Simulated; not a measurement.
# Be8Fe4, PBE: a self-consistent calculation at fixed positions

Program: an electronic-structure code (development build), plane waves with its own PAW datasets. The cell matches entry 7221338 of the Crystallography Open Database, at 1.043 times its volume per atom.

## Input

Lengths are in Å, energies in eV and positions fractional. Keys for the starting density, mixing and convergence are left out.

```yaml
crystal:
  lattice:
    - [4.281886, 0.0, 0.0]
    - [-2.140943, 3.708226, 0.0]
    - [0.0, 0.0, 6.966786]
  atoms:
    - { symbol: Be, position: [0.83031, 0.66062, 0.25] }
    - { symbol: Be, position: [0.16969, 0.83031, 0.75] }
    - { symbol: Be, position: [0.33938, 0.16969, 0.25] }
    - { symbol: Be, position: [0.16969, 0.33938, 0.75] }
    - { symbol: Be, position: [0.83031, 0.16969, 0.25] }
    - { symbol: Be, position: [0.66062, 0.83031, 0.75] }
    - { symbol: Be, position: [0.0, 0.0, 0.0] }
    - { symbol: Be, position: [0.0, 0.0, 0.5] }
    - { symbol: Fe, position: [0.3333, 0.6667, 0.06161] }
    - { symbol: Fe, position: [0.6666, 0.3333, 0.56161] }
    - { symbol: Fe, position: [0.3333, 0.6667, 0.43839] }
    - { symbol: Fe, position: [0.6667, 0.3334, 0.93839] }
kpoints:
  mp_grid: { grid: [5, 5, 3], shift: [0.0, 0.0, 0.0] }
magnetization:
  spin_polarized: false
scf:
  occupations: { method: fermi_dirac }
  lower_state_search: "off"
hamiltonian:
  pseudopotentials: { kind: paw }
  xc: pbe
basis:
  ecutwfc: 420
```

## Result

- Free energy: -18665.8700 eV per cell, -1555.4892 eV per atom (its zero depends on the PAW datasets)
- Energy extrapolated to zero smearing: -18665.6320 eV per cell
- Valence electrons: 80
- k-points at the start of the run: 24
- Spin: not polarised

Electrons near each atom are the smooth valence density's integral over a sphere (radii in Å: Be 1.31, Fe 1.40). The spheres may overlap, only waves up to 11 Å⁻¹ are summed, and the values aren't ionic charges.

| Atom | Electrons |
|---|---|
| Be 1 | 2.43 |
| Be 2 | 2.43 |
| Be 3 | 2.43 |
| Be 4 | 2.43 |
| Be 5 | 2.43 |
| Be 6 | 2.43 |
| Be 7 | 2.40 |
| Be 8 | 2.40 |
| Fe 9 | 15.84 |
| Fe 10 | 15.84 |
| Fe 11 | 15.84 |
| Fe 12 | 15.84 |

Long-wave Fourier components of the smooth valence density, as its integral over the cell times exp(-iG·r), in electrons:

| h k l | d, Å | Re | Im |
|---|---|---|---|
| 0 1 0 | 3.708 | -22.7 | 0.00 |
| 1 0 0 | 3.708 | -22.7 | 0.00 |
| 1 -1 0 | 3.708 | -22.7 | -0.01 |
| 0 0 2 | 3.483 | 31.9 | 0.00 |
| 0 1 1 | 3.273 | 14.3 | 0.00 |
| 0 1 -1 | 3.273 | -14.3 | 0.01 |
| 1 0 1 | 3.273 | -14.3 | 0.00 |
| 1 0 -1 | 3.273 | 14.3 | 0.01 |
| 1 -1 1 | 3.273 | 14.3 | 0.00 |
| 1 -1 -1 | 3.273 | -14.3 | 0.00 |
| 0 1 2 | 2.539 | -14.3 | 0.00 |
| 0 1 -2 | 2.539 | -14.3 | 0.01 |
| 1 0 2 | 2.539 | -14.3 | 0.00 |
| 1 0 -2 | 2.539 | -14.3 | -0.01 |

This state isn't known to be the ground state.
